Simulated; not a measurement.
# NH3, a composed functional: a self-consistent calculation at fixed positions

Program: an electronic-structure code (development build), plane waves with its own PAW datasets. The system is an isolated atom, molecule or cluster in a periodic box.

## Input

Lengths are in Å, energies in eV and positions fractional. Keys for the starting density, mixing and convergence are left out.

```yaml
crystal:
  lattice:
    - [11.237792, 0.0, 0.0]
    - [0.0, 11.88811, 0.0]
    - [0.0, 0.0, 11.674135]
  atoms:
    - { symbol: "N", position: [0.482883351, 0.515488704, 0.476802294] }
    - { symbol: H, position: [0.535254994, 0.565170301, 0.442799686] }
    - { symbol: H, position: [0.459992782, 0.538529809, 0.557200314] }
    - { symbol: H, position: [0.540007218, 0.434829699, 0.49115389] }
kpoints:
  mp_grid: { grid: [1, 1, 1], shift: [0, 0, 0] }
magnetization:
  spin_polarized: false
scf:
  occupations: { method: fermi_dirac, width: 0.0251 }
hamiltonian:
  pseudopotentials: { kind: paw }
  xc:
    exchange: hjs_pbesol
    correlation: pbesol
    exx: { coeff: 0.344, omega: 0.219 }
basis:
  ecutwfc: 420
```

## Result

- Free energy: -428.5133 eV per cell, -107.1283 eV per atom (its zero depends on the PAW datasets)
- Valence electrons: 8
- k-points at the start of the run: 1
- Spin: not polarised

Electrons near each atom are the smooth valence density's integral over a sphere (radii in Å: N 1.02, H 0.66). The spheres may overlap, only waves up to 11 Å⁻¹ are summed, and the values aren't ionic charges.

| Atom | Electrons |
|---|---|
| N 1 | 5.42 |
| H 2 | 1.16 |
| H 3 | 0.97 |
| H 4 | 0.74 |

Long-wave Fourier components of the smooth valence density, as its integral over the cell times exp(-iG·r), in electrons:

| h k l | d, Å | Re | Im |
|---|---|---|---|
| 0 1 0 | 11.888 | -7.60 | 0.69 |
| 0 0 1 | 11.674 | -7.60 | -0.85 |
| 1 0 0 | 11.238 | -7.62 | -0.44 |
| 0 1 1 | 8.329 | 7.31 | 0.17 |
| 0 1 -1 | 8.329 | 7.14 | -1.45 |
| 1 1 0 | 8.166 | 7.34 | -0.22 |
| 1 -1 0 | 8.166 | 7.15 | 1.11 |
| 1 0 1 | 8.096 | 7.24 | 1.23 |
| 1 0 -1 | 8.096 | 7.25 | -0.40 |
| 1 1 1 | 6.692 | -7.07 | -0.56 |
| 1 1 -1 | 6.692 | -6.91 | 0.95 |
| 1 -1 1 | 6.692 | -6.71 | -1.83 |
| 1 -1 -1 | 6.692 | -6.89 | -0.24 |
| 0 2 0 | 5.944 | 6.54 | -1.26 |

This state isn't known to be the ground state.
